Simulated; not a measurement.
# P2Ba3La8, PBE: a self-consistent calculation at fixed positions

Program: an electronic-structure code (development build), plane waves with its own PAW datasets. The cell is disordered. It was generated, and needn't be a real material.

## Input

Lengths are in Å, energies in eV and positions fractional. Keys for the starting density, mixing and convergence are left out.

```yaml
crystal:
  lattice:
    - [6.326668, -0.677418, -0.130052]
    - [0.484266, 7.370601, 1.485328]
    - [-1.048491, -0.65604, 8.328075]
  atoms:
    - { symbol: P, position: [0.291458, 0.351487, 0.54387] }
    - { symbol: P, position: [0.894655, 0.953662, 0.925724] }
    - { symbol: Ba, position: [0.484522, 0.855154, 0.976349] }
    - { symbol: Ba, position: [0.039672, 0.613205, 0.028656] }
    - { symbol: Ba, position: [0.433149, 0.677143, 0.35347] }
    - { symbol: La, position: [0.551521, 0.259606, 0.318567] }
    - { symbol: La, position: [0.765994, 0.753771, 0.678431] }
    - { symbol: La, position: [0.340054, 0.99053, 0.589916] }
    - { symbol: La, position: [0.691558, 0.281933, 0.956027] }
    - { symbol: La, position: [0.197351, 0.204029, 0.007054] }
    - { symbol: La, position: [0.941582, 0.544622, 0.406327] }
    - { symbol: La, position: [0.907575, 0.177837, 0.649149] }
    - { symbol: La, position: [0.930797, 0.982344, 0.309129] }
kpoints:
  mp_grid: { grid: [3, 3, 2], shift: [0.5, 0.5, 0.0] }
magnetization:
  spin_polarized: false
scf:
  occupations: { method: fermi_dirac }
  lower_state_search: "off"
hamiltonian:
  pseudopotentials: { kind: paw }
  xc: pbe
basis:
  ecutwfc: 420
```

## Result

- Free energy: -69358.0573 eV per cell, -5335.2352 eV per atom (its zero depends on the PAW datasets)
- Energy extrapolated to zero smearing: -69357.7810 eV per cell
- Valence electrons: 128
- k-points at the start of the run: 10
- Spin: not polarised

Electrons near each atom are the smooth valence density's integral over a sphere (radii in Å: P 1.39, Ba 1.40, La 1.40). The spheres may overlap, only waves up to 11 Å⁻¹ are summed, and the values aren't ionic charges.

| Atom | Electrons |
|---|---|
| P 1 | 4.58 |
| P 2 | 4.91 |
| Ba 3 | 7.59 |
| Ba 4 | 7.60 |
| Ba 5 | 7.60 |
| La 6 | 8.48 |
| La 7 | 8.47 |
| La 8 | 8.47 |
| La 9 | 8.44 |
| La 10 | 8.49 |
| La 11 | 8.49 |
| La 12 | 8.51 |
| La 13 | 8.38 |

Long-wave Fourier components of the smooth valence density, as its integral over the cell times exp(-iG·r), in electrons:

| h k l | d, Å | Re | Im |
|---|---|---|---|
| 0 0 1 | 8.295 | -3.16 | -3.16 |
| 0 1 0 | 7.485 | 10.7 | -4.98 |
| 1 0 0 | 6.303 | 5.82 | 8.13 |
| 0 1 1 | 5.875 | 2.40 | 5.93 |
| 1 0 -1 | 5.371 | 5.66 | -3.10 |
| 0 1 -1 | 5.285 | 1.60 | -12.1 |
| 1 -1 0 | 4.893 | -0.90 | -1.11 |
| 1 1 0 | 4.752 | -3.82 | -0.81 |
| 1 0 1 | 4.727 | -3.71 | 2.49 |
| 1 -1 -1 | 4.571 | 0.06 | -1.49 |
| 1 1 -1 | 4.182 | -9.14 | 9.82 |
| 0 0 2 | 4.147 | 15.5 | 6.71 |
| 1 1 1 | 4.067 | 9.15 | -5.29 |
| 1 -1 1 | 3.930 | -7.91 | 2.99 |

This state isn't known to be the ground state.
